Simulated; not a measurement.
# Na2Re2P2, PBE: a self-consistent calculation at fixed positions

Program: an electronic-structure code (development build), plane waves with its own PAW datasets. The cell is a known structure type with other elements put in, at an estimated volume. It was generated, and needn't be a real material.

## Input

Lengths are in Å, energies in eV and positions fractional. Keys for the starting density, mixing and convergence are left out.

```yaml
crystal:
  lattice:
    - [3.92080078, 0.0, 0.0]
    - [-1.96040039, 3.39551625, 0.0]
    - [0.0, 0.0, 9.18411656]
  atoms:
    - { symbol: Na, position: [0.0, 0.0, 0.0] }
    - { symbol: Na, position: [0.0, 0.0, 0.5] }
    - { symbol: Re, position: [0.3333, 0.6667, 0.75], spin: 2, spin_axis: [0.34095, 0.92041, -0.19131] }
    - { symbol: Re, position: [0.6666, 0.3333, 0.25], spin: 2, spin_axis: [-0.5817, -0.79681, 0.16344] }
    - { symbol: P, position: [0.3333, 0.6667, 0.25] }
    - { symbol: P, position: [0.6666, 0.3333, 0.75] }
kpoints:
  mp_grid: { grid: [5, 5, 2], shift: [0.0, 0.0, 0.5] }
magnetization:
  noncollinear: true
  spin_orbit: false
scf:
  occupations: { method: fermi_dirac }
hamiltonian:
  pseudopotentials: { kind: paw }
  xc: pbe
basis:
  ecutwfc: 420
```

## Result

- Free energy: -26218.4800 eV per cell, -4369.7467 eV per atom (its zero depends on the PAW datasets)
- Energy extrapolated to zero smearing: -26218.3889 eV per cell
- Valence electrons: 58
- k-points at the start of the run: 9
- Spin: spinor wavefunctions
- Total spin moment of the cell: about (-0.8, 0.4, -0.1) μB

Electrons near each atom are the smooth valence density's integral over a sphere (radii in Å: Na 1.40, Re 1.40, P 1.39). The spheres may overlap, only waves up to 11 Å⁻¹ are summed, and the values aren't ionic charges. The spin moments are the program's own, under a smooth weight round each atom that overlaps its neighbours', so an atom can show some of a neighbour's spin and they needn't add up to the total.

| Atom | Electrons | Spin moment (x, y, z), μB |
|---|---|---|
| Na 1 | 8.31 | -0.01, 0.00, 0.00 |
| Na 2 | 8.31 | -0.01, 0.00, 0.00 |
| Re 3 | 13.90 | -0.24, 0.12, -0.03 |
| Re 4 | 13.90 | -0.24, 0.12, -0.03 |
| P 5 | 5.24 | -0.01, 0.00, 0.00 |
| P 6 | 5.24 | -0.01, 0.00, 0.00 |

Long-wave Fourier components of the smooth valence density, as its integral over the cell times exp(-iG·r), in electrons:

| h k l | d, Å | Re | Im |
|---|---|---|---|
| 0 0 2 | 4.592 | -14.0 | 0.00 |
| 0 1 0 | 3.396 | 2.38 | 0.00 |
| 1 0 0 | 3.396 | 2.38 | 0.00 |
| 1 -1 0 | 3.396 | 2.38 | 0.00 |
| 0 1 1 | 3.185 | -11.7 | 0.00 |
| 0 1 -1 | 3.185 | 11.7 | 0.00 |
| 1 0 1 | 3.185 | 11.7 | 0.00 |
| 1 0 -1 | 3.185 | -11.7 | 0.00 |
| 1 -1 1 | 3.185 | -11.7 | 0.00 |
| 1 -1 -1 | 3.185 | 11.7 | 0.00 |
| 0 1 2 | 2.730 | 21.6 | 0.00 |
| 0 1 -2 | 2.730 | 21.6 | 0.00 |
| 1 0 2 | 2.730 | 21.6 | 0.00 |
| 1 0 -2 | 2.730 | 21.6 | 0.00 |

This state isn't known to be the ground state.
